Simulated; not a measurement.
# Ag2Fe2N4, PBE0: a self-consistent calculation at fixed positions

Program: an electronic-structure code (development build), plane waves with its own PAW datasets. The cell is a known structure type with other elements put in, at an estimated volume. It was generated, and needn't be a real material.

## Input

Lengths are in Å, energies in eV and positions fractional. Keys for the starting density, mixing and convergence are left out.

```yaml
crystal:
  lattice:
    - [0.0, 4.639863, 0.0]
    - [4.639863, 0.0, 0.0]
    - [2.319931, 2.319931, -4.628641]
  atoms:
    - { symbol: Ag, position: [0.0, 0.0, 0.0] }
    - { symbol: Ag, position: [0.75, 0.25, 0.5] }
    - { symbol: Fe, position: [0.5, 0.5, 0.0] }
    - { symbol: Fe, position: [0.25, 0.75, 0.5] }
    - { symbol: "N", position: [0.375, 0.4107, 0.75] }
    - { symbol: "N", position: [0.5893, 0.125, 0.25] }
    - { symbol: "N", position: [0.875, 0.8393, 0.75] }
    - { symbol: "N", position: [0.1607, 0.625, 0.25] }
kpoints:
  mp_grid: { grid: [3, 3, 2], shift: [0, 0, 0] }
magnetization:
  spin_polarized: false
scf:
  occupations: { method: fermi_dirac }
hamiltonian:
  pseudopotentials: { kind: paw }
  xc: pbe0
basis:
  ecutwfc: 420
```

## Result

The hybrid ran on the mesh above. Its free energy and density were then corrected to a 4×4×4 mesh, by adding the change that a PBE run showed between the two meshes.

- Free energy: -25669.8173 eV per cell, -3208.7272 eV per atom (its zero depends on the PAW datasets)
- Valence electrons: 90
- k-points at the start of the run: 8
- Spin: not polarised

Electrons near each atom are the smooth valence density's integral over a sphere (radii in Å: Ag 1.40, Fe 1.40, N 1.02). The spheres may overlap, only waves up to 11 Å⁻¹ are summed, and the values aren't ionic charges.

| Atom | Electrons |
|---|---|
| Ag 1 | 18.39 |
| Ag 2 | 18.39 |
| Fe 3 | 16.36 |
| Fe 4 | 16.36 |
| N 5 | 4.82 |
| N 6 | 4.82 |
| N 7 | 4.82 |
| N 8 | 4.82 |

Long-wave Fourier components of the smooth valence density, as its integral over the cell times exp(-iG·r), in electrons:

| h k l | d, Å | Re | Im |
|---|---|---|---|
| 0 1 0 | 4.148 | 0.70 | -0.71 |
| 0 1 1 | 4.148 | 0.71 | 0.71 |
| 1 0 0 | 4.148 | 0.71 | 0.70 |
| 1 0 1 | 4.148 | 0.71 | -0.71 |
| 1 1 0 | 2.677 | 44.2 | 11.9 |
| 1 1 2 | 2.677 | 44.2 | -11.9 |
| 1 -1 1 | 2.677 | 44.2 | 11.9 |
| 1 -1 -1 | 2.677 | 44.2 | -11.9 |
| 0 1 -1 | 2.569 | 1.74 | 1.74 |
| 1 0 2 | 2.569 | 1.75 | 1.74 |
| 0 1 2 | 2.569 | 1.74 | -1.75 |
| 1 0 -1 | 2.569 | 1.74 | -1.74 |
| 0 2 1 | 2.320 | 29.6 | 0.00 |
| 2 0 1 | 2.320 | 29.6 | 0.00 |

This state isn't known to be the ground state.
